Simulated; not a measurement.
# K2O6MnW, BLYP: a self-consistent calculation at fixed positions

Program: an electronic-structure code (development build), plane waves with its own PAW datasets. The cell is a known structure type with other elements put in, then strained and with its atoms displaced. It was generated, and needn't be a real material.

## Input

Lengths are in Å, energies in eV and positions fractional. Keys for the starting density, mixing and convergence are left out.

```yaml
crystal:
  lattice:
    - [-0.001055, 4.040294, 4.058054]
    - [4.013886, 0.025594, 4.031404]
    - [4.053306, 4.053064, -0.013825]
  atoms:
    - { symbol: K, position: [0.276241, 0.287671, 0.22437] }
    - { symbol: K, position: [0.706061, 0.783069, 0.797656] }
    - { symbol: O, position: [0.77696, 0.259358, 0.259249] }
    - { symbol: O, position: [0.262848, 0.694365, 0.269187] }
    - { symbol: O, position: [0.264115, 0.757933, 0.749703] }
    - { symbol: O, position: [0.755697, 0.253455, 0.734922] }
    - { symbol: O, position: [0.266154, 0.306574, 0.692745] }
    - { symbol: O, position: [0.780007, 0.75223, 0.243615] }
    - { symbol: Mn, position: [0.031005, 0.979309, 0.954811] }
    - { symbol: W, position: [0.472447, 0.542308, 0.51778] }
kpoints:
  mp_grid: { grid: [4, 4, 4], shift: [0.5, 0.5, 0.0] }
magnetization:
  spin_polarized: false
scf:
  occupations: { method: fermi_dirac }
  lower_state_search: "off"
hamiltonian:
  pseudopotentials: { kind: paw }
  xc: blyp
basis:
  ecutwfc: 420
```

## Result

- Free energy: -20819.4192 eV per cell, -2081.9419 eV per atom (its zero depends on the PAW datasets)
- Energy extrapolated to zero smearing: -20819.2662 eV per cell
- Valence electrons: 83
- k-points at the start of the run: 32
- Spin: not polarised

Electrons near each atom are the smooth valence density's integral over a sphere (radii in Å: K 1.40, O 0.95, Mn 1.40, W 1.40). The spheres may overlap, only waves up to 11 Å⁻¹ are summed, and the values aren't ionic charges.

| Atom | Electrons |
|---|---|
| K 1 | 7.95 |
| K 2 | 7.92 |
| O 3 | 5.50 |
| O 4 | 5.68 |
| O 5 | 5.90 |
| O 6 | 5.62 |
| O 7 | 5.73 |
| O 8 | 5.60 |
| Mn 9 | 15.00 |
| W 10 | 13.31 |

Long-wave Fourier components of the smooth valence density, as its integral over the cell times exp(-iG·r), in electrons:

| h k l | d, Å | Re | Im |
|---|---|---|---|
| 0 0 1 | 4.690 | 1.83 | 3.92 |
| 1 0 0 | 4.670 | -0.03 | -4.28 |
| 1 1 1 | 4.669 | 2.42 | 4.78 |
| 0 1 0 | 4.630 | -1.43 | 4.17 |
| 1 1 0 | 4.051 | 19.4 | 2.99 |
| 0 1 1 | 4.034 | 17.8 | 7.45 |
| 1 0 1 | 4.034 | 18.3 | 1.45 |
| 1 0 -1 | 2.873 | 15.8 | 1.86 |
| 1 1 2 | 2.866 | 15.5 | 1.86 |
| 2 1 1 | 2.863 | 17.0 | -2.39 |
| 0 1 -1 | 2.854 | 18.6 | -2.57 |
| 1 2 1 | 2.844 | 15.6 | 3.22 |
| 1 -1 0 | 2.839 | 16.0 | 5.14 |
| 2 1 0 | 2.448 | 8.91 | -3.72 |

This state isn't known to be the ground state.
